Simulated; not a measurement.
# Y2B2Te2, r2SCAN: a self-consistent calculation at fixed positions

Program: an electronic-structure code (development build), plane waves with its own PAW datasets. The cell is a known structure type with other elements put in, at an estimated volume. It was generated, and needn't be a real material.

## Input

Lengths are in Å, energies in eV and positions fractional. Keys for the starting density, mixing and convergence are left out.

```yaml
crystal:
  lattice:
    - [3.692753, 0.0, 0.0]
    - [0.0, 3.692753, 0.0]
    - [0.0, 0.0, 9.790323]
  atoms:
    - { symbol: "Y", position: [0.0, 0.5, 0.217] }
    - { symbol: "Y", position: [0.5, 0.0, 0.783] }
    - { symbol: B, position: [0.0, 0.0, 0.0] }
    - { symbol: B, position: [0.5, 0.5, 0.0] }
    - { symbol: Te, position: [0.0, 0.5, 0.645] }
    - { symbol: Te, position: [0.5, 0.0, 0.355] }
kpoints:
  mp_grid: { grid: [5, 5, 2], shift: [0.0, 0.0, 0.0] }
magnetization:
  spin_polarized: false
scf:
  occupations: { method: fermi_dirac }
  lower_state_search: "off"
hamiltonian:
  pseudopotentials: { kind: paw }
  xc: r2scan
basis:
  ecutwfc: 500
```

## Result

- Free energy: -22021.8353 eV per cell, -3670.3059 eV per atom (its zero depends on the PAW datasets)
- Energy extrapolated to zero smearing: -22021.7400 eV per cell
- Valence electrons: 60
- k-points at the start of the run: 12
- Spin: not polarised

Electrons near each atom are the smooth valence density's integral over a sphere (radii in Å: Y 1.40, B 1.15, Te 1.40). The spheres may overlap, only waves up to 11 Å⁻¹ are summed, and the values aren't ionic charges.

| Atom | Electrons |
|---|---|
| Y 1 | 8.95 |
| Y 2 | 8.95 |
| B 3 | 2.21 |
| B 4 | 2.21 |
| Te 5 | 14.32 |
| Te 6 | 14.32 |

Long-wave Fourier components of the smooth valence density, as its integral over the cell times exp(-iG·r), in electrons:

| h k l | d, Å | Re | Im |
|---|---|---|---|
| 0 0 1 | 9.790 | -8.80 | 0.00 |
| 0 0 2 | 4.895 | -16.5 | 0.00 |
| 0 1 1 | 3.455 | 0.00 | -4.93 |
| 0 1 -1 | 3.455 | 0.00 | 4.93 |
| 1 0 1 | 3.455 | 0.00 | 4.93 |
| 1 0 -1 | 3.455 | 0.00 | -4.93 |
| 0 0 3 | 3.263 | 14.7 | 0.00 |
| 0 1 2 | 2.948 | 0.00 | 22.1 |
| 0 1 -2 | 2.948 | 0.00 | -22.1 |
| 1 0 2 | 2.948 | 0.00 | -22.1 |
| 1 0 -2 | 2.948 | 0.00 | 22.1 |
| 1 1 0 | 2.611 | -23.3 | 0.00 |
| 1 -1 0 | 2.611 | -23.3 | 0.00 |
| 1 1 1 | 2.523 | 9.64 | 0.00 |

This state isn't known to be the ground state.
